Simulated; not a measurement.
# Sb2Hf, r2SCAN: a self-consistent calculation at fixed positions

Program: an electronic-structure code (development build), plane waves with its own PAW datasets. The cell is a known structure type with other elements put in, at an estimated volume. It was generated, and needn't be a real material.

## Input

Lengths are in Å, energies in eV and positions fractional. Keys for the starting density, mixing and convergence are left out.

```yaml
crystal:
  lattice:
    - [-2.46787, 2.46787, 3.13587]
    - [2.46787, -2.46787, 3.13587]
    - [2.46787, 2.46787, -3.13587]
  atoms:
    - { symbol: Sb, position: [0.75, 0.25, 0.5] }
    - { symbol: Sb, position: [0.25, 0.75, 0.5] }
    - { symbol: Hf, position: [0.0, 0.0, 0.0] }
kpoints:
  mp_grid: { grid: [5, 5, 5], shift: [0.5, 0.5, 0.5] }
magnetization:
  spin_polarized: false
scf:
  occupations: { method: gaussian, width: 0.139 }
  lower_state_search: "off"
hamiltonian:
  pseudopotentials: { kind: paw }
  xc: r2scan
basis:
  ecutwfc: 500
```

## Result

- Free energy: -28731.3454 eV per cell, -9577.1151 eV per atom (its zero depends on the PAW datasets)
- Energy extrapolated to zero smearing: -28731.3280 eV per cell
- Valence electrons: 56
- k-points at the start of the run: 18
- Spin: not polarised

Electrons near each atom are the smooth valence density's integral over a sphere (radii in Å: Sb 1.40, Hf 1.40). The spheres may overlap, only waves up to 11 Å⁻¹ are summed, and the values aren't ionic charges.

| Atom | Electrons |
|---|---|
| Sb 1 | 13.29 |
| Sb 2 | 13.29 |
| Hf 3 | 24.02 |

Long-wave Fourier components of the smooth valence density, as its integral over the cell times exp(-iG·r), in electrons:

| h k l | d, Å | Re | Im |
|---|---|---|---|
| 0 1 0 | 3.879 | 20.0 | 0.00 |
| 0 1 -1 | 3.879 | 20.0 | 0.00 |
| 1 0 0 | 3.879 | 20.0 | 0.00 |
| 1 0 -1 | 3.879 | 20.0 | 0.00 |
| 0 0 1 | 3.490 | -0.99 | 0.00 |
| 1 -1 0 | 3.490 | -0.99 | 0.00 |
| 1 1 -1 | 3.136 | -0.66 | 0.00 |
| 1 -1 1 | 2.468 | 29.7 | 0.00 |
| 1 -1 -1 | 2.468 | 29.7 | 0.00 |
| 0 2 -1 | 2.333 | 28.3 | 0.00 |
| 1 1 0 | 2.333 | 28.3 | 0.00 |
| 1 1 -2 | 2.333 | 28.3 | 0.00 |
| 2 0 -1 | 2.333 | 28.3 | 0.00 |
| 0 1 1 | 2.082 | 12.6 | 0.00 |

This state isn't known to be the ground state.
